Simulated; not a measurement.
# Hg2Ca4Cl2O6Rh8P4, RPBE: a self-consistent calculation at fixed positions

Program: an electronic-structure code (development build), plane waves with its own PAW datasets. The cell is a stack of two films. It was generated, and needn't be a real material.

## Input

Lengths are in Å, energies in eV and positions fractional. Keys for the starting density, mixing and convergence are left out.

```yaml
crystal:
  lattice:
    - [3.759554, -0.016464, 0.066278]
    - [1.894036, -3.332393, 0.07178]
    - [0.546413, -0.367853, 30.352038]
  atoms:
    - { symbol: Hg, position: [0.698007, 0.495874, 0.317656] }
    - { symbol: Hg, position: [0.360285, 0.156287, 0.032406] }
    - { symbol: Ca, position: [0.368497, 0.151199, 0.238267] }
    - { symbol: Ca, position: [0.695317, 0.500852, 0.522668] }
    - { symbol: Ca, position: [0.373811, 0.156343, 0.399848] }
    - { symbol: Ca, position: [0.698427, 0.496843, 0.11523] }
    - { symbol: Cl, position: [0.033509, 0.823478, 0.176757] }
    - { symbol: Cl, position: [0.02863, 0.834991, 0.460772] }
    - { symbol: O, position: [0.700874, 0.498381, 0.253435] }
    - { symbol: O, position: [0.356283, 0.172725, 0.539142] }
    - { symbol: O, position: [0.706663, 0.494426, 0.385118] }
    - { symbol: O, position: [0.357454, 0.160562, 0.099529] }
    - { symbol: O, position: [0.366498, 0.159895, 0.318283] }
    - { symbol: O, position: [0.70656, 0.493875, 0.032983] }
    - { symbol: Rh, position: [0.461331, 0.632143, 0.658473] }
    - { symbol: Rh, position: [0.803323, 0.95672, 0.758279] }
    - { symbol: Rh, position: [0.138997, 0.295189, 0.861113] }
    - { symbol: Rh, position: [0.46703, 0.630862, 0.961401] }
    - { symbol: Rh, position: [0.792637, 0.964865, 0.608557] }
    - { symbol: Rh, position: [0.126555, 0.298117, 0.711023] }
    - { symbol: Rh, position: [0.462806, 0.636993, 0.810374] }
    - { symbol: Rh, position: [0.802175, 0.958732, 0.910373] }
    - { symbol: P, position: [0.135445, 0.293489, 0.633266] }
    - { symbol: P, position: [0.475314, 0.633452, 0.733698] }
    - { symbol: P, position: [0.786872, 0.968564, 0.835213] }
    - { symbol: P, position: [0.13253, 0.299206, 0.935504] }
kpoints:
  mp_grid: { grid: [6, 5, 1], shift: [0.0, 0.5, 0.5] }
magnetization:
  spin_polarized: false
scf:
  occupations: { method: fermi_dirac }
  lower_state_search: "off"
hamiltonian:
  pseudopotentials: { kind: paw }
  xc: rpbe
basis:
  ecutwfc: 420
```

## Result

- Free energy: -94854.9271 eV per cell, -3648.2664 eV per atom (its zero depends on the PAW datasets)
- Energy extrapolated to zero smearing: -94854.7770 eV per cell
- Valence electrons: 286
- k-points at the start of the run: 16
- Spin: not polarised

Electrons near each atom are the smooth valence density's integral over a sphere (radii in Å: Hg 1.40, Ca 1.40, Cl 1.28, O 0.95, Rh 1.40, P 1.39). The spheres may overlap, only waves up to 11 Å⁻¹ are summed, and the values aren't ionic charges.

| Atom | Electrons |
|---|---|
| Hg 1 | 19.02 |
| Hg 2 | 18.85 |
| Ca 3 | 8.70 |
| Ca 4 | 8.66 |
| Ca 5 | 8.69 |
| Ca 6 | 8.68 |
| Cl 7 | 6.33 |
| Cl 8 | 6.33 |
| O 9 | 5.76 |
| O 10 | 5.60 |
| O 11 | 5.71 |
| O 12 | 5.73 |
| O 13 | 5.64 |
| O 14 | 5.62 |
| Rh 15 | 16.89 |
| Rh 16 | 16.94 |
| Rh 17 | 16.96 |
| Rh 18 | 16.56 |
| Rh 19 | 16.53 |
| Rh 20 | 16.96 |
| Rh 21 | 16.89 |
| Rh 22 | 16.93 |
| P 23 | 5.62 |
| P 24 | 6.05 |
| P 25 | 5.95 |
| P 26 | 5.72 |

Long-wave Fourier components of the smooth valence density, as its integral over the cell times exp(-iG·r), in electrons:

| h k l | d, Å | Re | Im |
|---|---|---|---|
| 0 0 1 | 30.331 | 21.3 | 45.1 |
| 0 0 2 | 15.166 | -17.6 | 15.0 |
| 0 0 3 | 10.111 | 32.8 | 5.22 |
| 0 0 4 | 7.583 | -4.47 | -14.2 |
| 0 0 5 | 6.066 | -10.2 | -4.23 |
| 0 0 6 | 5.055 | 2.42 | 0.26 |
| 0 0 7 | 4.333 | -6.18 | -6.95 |
| 0 0 8 | 3.791 | 3.93 | -9.03 |
| 0 0 9 | 3.370 | -7.49 | 8.43 |
| 0 1 0 | 3.323 | -11.2 | -17.3 |
| 0 1 1 | 3.312 | -12.4 | 10.7 |
| 0 1 -1 | 3.295 | 19.2 | -18.3 |
| 1 1 0 | 3.282 | -14.0 | -22.1 |
| 1 1 1 | 3.278 | -26.0 | 8.35 |

This state isn't known to be the ground state.
